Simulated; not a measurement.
# AgSb, a composed functional: a self-consistent calculation at fixed positions

Program: an electronic-structure code (development build), plane waves with its own PAW datasets. The cell is a known structure type with other elements put in, then strained and with its atoms displaced. It was generated, and needn't be a real material.

## Input

Lengths are in Å, energies in eV and positions fractional. Keys for the starting density, mixing and convergence are left out.

```yaml
crystal:
  lattice:
    - [-0.039734, 2.96455, 2.905748]
    - [3.000068, -0.046765, 2.91278]
    - [2.946543, 2.918056, 0.006759]
  atoms:
    - { symbol: Ag, position: [0.999582, 0.000117, 0.024119] }
    - { symbol: Sb, position: [0.505896, 0.44953, 0.493527] }
kpoints:
  mp_grid: { grid: [5, 5, 5], shift: [0.5, 0.0, 0.5] }
magnetization:
  spin_polarized: false
scf:
  occupations: { method: gaussian, width: 0.0112 }
  lower_state_search: "off"
hamiltonian:
  pseudopotentials: { kind: paw }
  xc: { exchange: r2scan, correlation: pbesol }
basis:
  ecutwfc: 500
```

## Result

- Free energy: -14120.2298 eV per cell, -7060.1149 eV per atom (its zero depends on the PAW datasets)
- Energy extrapolated to zero smearing: -14120.2296 eV per cell
- Valence electrons: 34
- k-points at the start of the run: 63
- Spin: not polarised

Electrons near each atom are the smooth valence density's integral over a sphere (radii in Å: Ag 1.40, Sb 1.40). The spheres may overlap, only waves up to 11 Å⁻¹ are summed, and the values aren't ionic charges.

| Atom | Electrons |
|---|---|
| Ag 1 | 18.04 |
| Sb 2 | 12.98 |

Long-wave Fourier components of the smooth valence density, as its integral over the cell times exp(-iG·r), in electrons:

| h k l | d, Å | Re | Im |
|---|---|---|---|
| 0 1 0 | 3.451 | 4.50 | -3.08 |
| 1 0 0 | 3.440 | 3.99 | 0.40 |
| 1 1 1 | 3.381 | 4.31 | -5.11 |
| 0 0 1 | 3.370 | 3.81 | -2.46 |
| 0 1 1 | 2.992 | 20.7 | 1.13 |
| 1 0 1 | 2.964 | 21.1 | -1.83 |
| 1 1 0 | 2.906 | 20.6 | 2.36 |
| 1 -1 0 | 2.139 | 15.1 | -2.15 |
| 1 2 1 | 2.089 | 13.7 | 2.31 |
| 1 0 -1 | 2.080 | 14.8 | 0.88 |
| 2 1 1 | 2.075 | 14.6 | 0.42 |
| 0 1 -1 | 2.075 | 14.6 | 2.98 |
| 1 1 2 | 2.073 | 14.1 | -0.45 |
| 0 2 1 | 1.816 | 3.13 | -4.35 |

This state isn't known to be the ground state.
